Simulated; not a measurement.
# Bi4Ru2F8, PBE: a self-consistent calculation at fixed positions

Program: an electronic-structure code (development build), plane waves with its own PAW datasets. The cell is a known structure type with other elements put in, then strained and with its atoms displaced. It was generated, and needn't be a real material.

## Input

Lengths are in Å, energies in eV and positions fractional. Keys for the starting density, mixing and convergence are left out.

```yaml
crystal:
  lattice:
    - [-0.001248, -0.007929, 6.158287]
    - [4.432497, -4.412427, 3.084018]
    - [4.451834, 4.430516, -3.085839]
  atoms:
    - { symbol: Bi, position: [0.347044, 0.842227, 0.517471] }
    - { symbol: Bi, position: [0.1887, 0.498876, 0.844942] }
    - { symbol: Bi, position: [0.68592, 0.163174, 0.503897] }
    - { symbol: Bi, position: [0.843561, 0.493052, 0.133841] }
    - { symbol: Ru, position: [0.163477, 0.003481, 0.006406] }
    - { symbol: Ru, position: [0.697027, 0.979116, 0.004081] }
    - { symbol: F, position: [0.253417, 0.133718, 0.308259] }
    - { symbol: F, position: [0.388717, 0.665582, 0.113946] }
    - { symbol: F, position: [0.065749, 0.895705, 0.695859] }
    - { symbol: F, position: [0.940697, 0.297465, 0.893283] }
    - { symbol: F, position: [0.721155, 0.680898, 0.887816] }
    - { symbol: F, position: [0.835711, 0.904769, 0.314274] }
    - { symbol: F, position: [0.557417, 0.285201, 0.102996] }
    - { symbol: F, position: [0.459464, 0.101258, 0.712126] }
kpoints:
  mp_grid: { grid: [4, 3, 3], shift: [0.5, 0.5, 0.5] }
magnetization:
  spin_polarized: false
scf:
  occupations: { method: fermi_dirac }
  lower_state_search: "off"
hamiltonian:
  pseudopotentials: { kind: paw }
  xc: pbe
basis:
  ecutwfc: 420
```

## Result

- Free energy: -67797.9238 eV per cell, -4842.7088 eV per atom (its zero depends on the PAW datasets)
- Energy extrapolated to zero smearing: -67797.7555 eV per cell
- Valence electrons: 148
- k-points at the start of the run: 18
- Spin: not polarised

Electrons near each atom are the smooth valence density's integral over a sphere (radii in Å: Bi 1.40, Ru 1.40, F 0.96). The spheres may overlap, only waves up to 11 Å⁻¹ are summed, and the values aren't ionic charges.

| Atom | Electrons |
|---|---|
| Bi 1 | 12.61 |
| Bi 2 | 12.67 |
| Bi 3 | 12.66 |
| Bi 4 | 12.81 |
| Ru 5 | 15.15 |
| Ru 6 | 15.27 |
| F 7 | 6.71 |
| F 8 | 6.71 |
| F 9 | 6.73 |
| F 10 | 6.79 |
| F 11 | 6.79 |
| F 12 | 6.75 |
| F 13 | 6.73 |
| F 14 | 6.74 |

Long-wave Fourier components of the smooth valence density, as its integral over the cell times exp(-iG·r), in electrons:

| h k l | d, Å | Re | Im |
|---|---|---|---|
| 0 0 1 | 6.277 | 30.2 | 2.23 |
| 0 1 0 | 6.252 | 27.2 | -1.45 |
| 1 0 -1 | 5.062 | 1.08 | 2.82 |
| 1 1 0 | 5.060 | 1.22 | -0.82 |
| 1 1 -1 | 5.058 | -2.74 | -3.21 |
| 1 0 0 | 5.046 | -1.11 | 2.83 |
| 0 1 1 | 4.442 | -14.9 | 0.01 |
| 0 1 -1 | 4.418 | -10.5 | 0.02 |
| 1 0 -2 | 3.342 | -12.3 | -4.60 |
| 1 1 1 | 3.337 | -14.1 | -8.28 |
| 1 1 -2 | 3.336 | 20.0 | 8.86 |
| 1 2 0 | 3.333 | 17.4 | 11.1 |
| 1 -1 -1 | 3.331 | 17.9 | 12.2 |
| 1 0 1 | 3.328 | 18.7 | 10.2 |

This state isn't known to be the ground state.
